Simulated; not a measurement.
# GdMg2O4I, a composed functional: a self-consistent calculation at fixed positions

Program: an electronic-structure code (development build), plane waves with its own PAW datasets. The cell is a known structure type with other elements put in, at an estimated volume. It was generated, and needn't be a real material.

## Input

Lengths are in Å, energies in eV and positions fractional. Keys for the starting density, mixing and convergence are left out.

```yaml
crystal:
  lattice:
    - [3.694514, 0.0, 0.0]
    - [0.0, 3.694514, 0.0]
    - [0.0, 0.0, 9.013947]
  atoms:
    - { symbol: Gd, position: [0.0, 0.0, 0.0] }
    - { symbol: Mg, position: [0.5, 0.5, 0.7396] }
    - { symbol: Mg, position: [0.5, 0.5, 0.2604] }
    - { symbol: O, position: [0.5, 0.0, 0.856] }
    - { symbol: O, position: [0.0, 0.5, 0.856] }
    - { symbol: O, position: [0.5, 0.0, 0.144] }
    - { symbol: O, position: [0.0, 0.5, 0.144] }
    - { symbol: I, position: [0.0, 0.0, 0.5] }
kpoints:
  mp_grid: { grid: [5, 5, 2], shift: [0.0, 0.0, 0.0] }
magnetization:
  spin_polarized: false
scf:
  occupations: { method: cold, width: 0.0272 }
  lower_state_search: "off"
hamiltonian:
  pseudopotentials: { kind: paw }
  xc:
    exchange: { pbe: { weight: 1.0, kappa: 0.717, mu: 0.1103 } }
    correlation: lyp
basis:
  ecutwfc: 420
```

## Result

- Free energy: -22647.6685 eV per cell, -2830.9586 eV per atom (its zero depends on the PAW datasets)
- Energy extrapolated to zero smearing: -22647.6686 eV per cell
- Valence electrons: 79
- k-points at the start of the run: 12
- Spin: not polarised

Electrons near each atom are the smooth valence density's integral over a sphere (radii in Å: Gd 1.40, Mg 1.40, O 0.95, I 1.40). The spheres may overlap, only waves up to 11 Å⁻¹ are summed, and the values aren't ionic charges.

| Atom | Electrons |
|---|---|
| Gd 1 | 16.13 |
| Mg 2 | 9.16 |
| Mg 3 | 9.16 |
| O 4 | 5.62 |
| O 5 | 5.62 |
| O 6 | 5.62 |
| O 7 | 5.62 |
| I 8 | 15.13 |

Long-wave Fourier components of the smooth valence density, as its integral over the cell times exp(-iG·r), in electrons:

| h k l | d, Å | Re | Im |
|---|---|---|---|
| 0 0 1 | 9.014 | 14.1 | 0.00 |
| 0 0 2 | 4.507 | 5.46 | 0.00 |
| 0 1 0 | 3.695 | 8.82 | 0.00 |
| 1 0 0 | 3.695 | 8.82 | 0.00 |
| 0 1 1 | 3.418 | 1.19 | 0.00 |
| 0 1 -1 | 3.418 | 1.19 | 0.00 |
| 1 0 1 | 3.418 | 1.19 | 0.00 |
| 1 0 -1 | 3.418 | 1.19 | 0.00 |
| 0 0 3 | 3.005 | -13.6 | 0.00 |
| 0 1 2 | 2.857 | 33.5 | 0.00 |
| 0 1 -2 | 2.857 | 33.5 | 0.00 |
| 1 0 2 | 2.857 | 33.5 | 0.00 |
| 1 0 -2 | 2.857 | 33.5 | 0.00 |
| 1 1 0 | 2.612 | 15.0 | 0.00 |

This state isn't known to be the ground state.
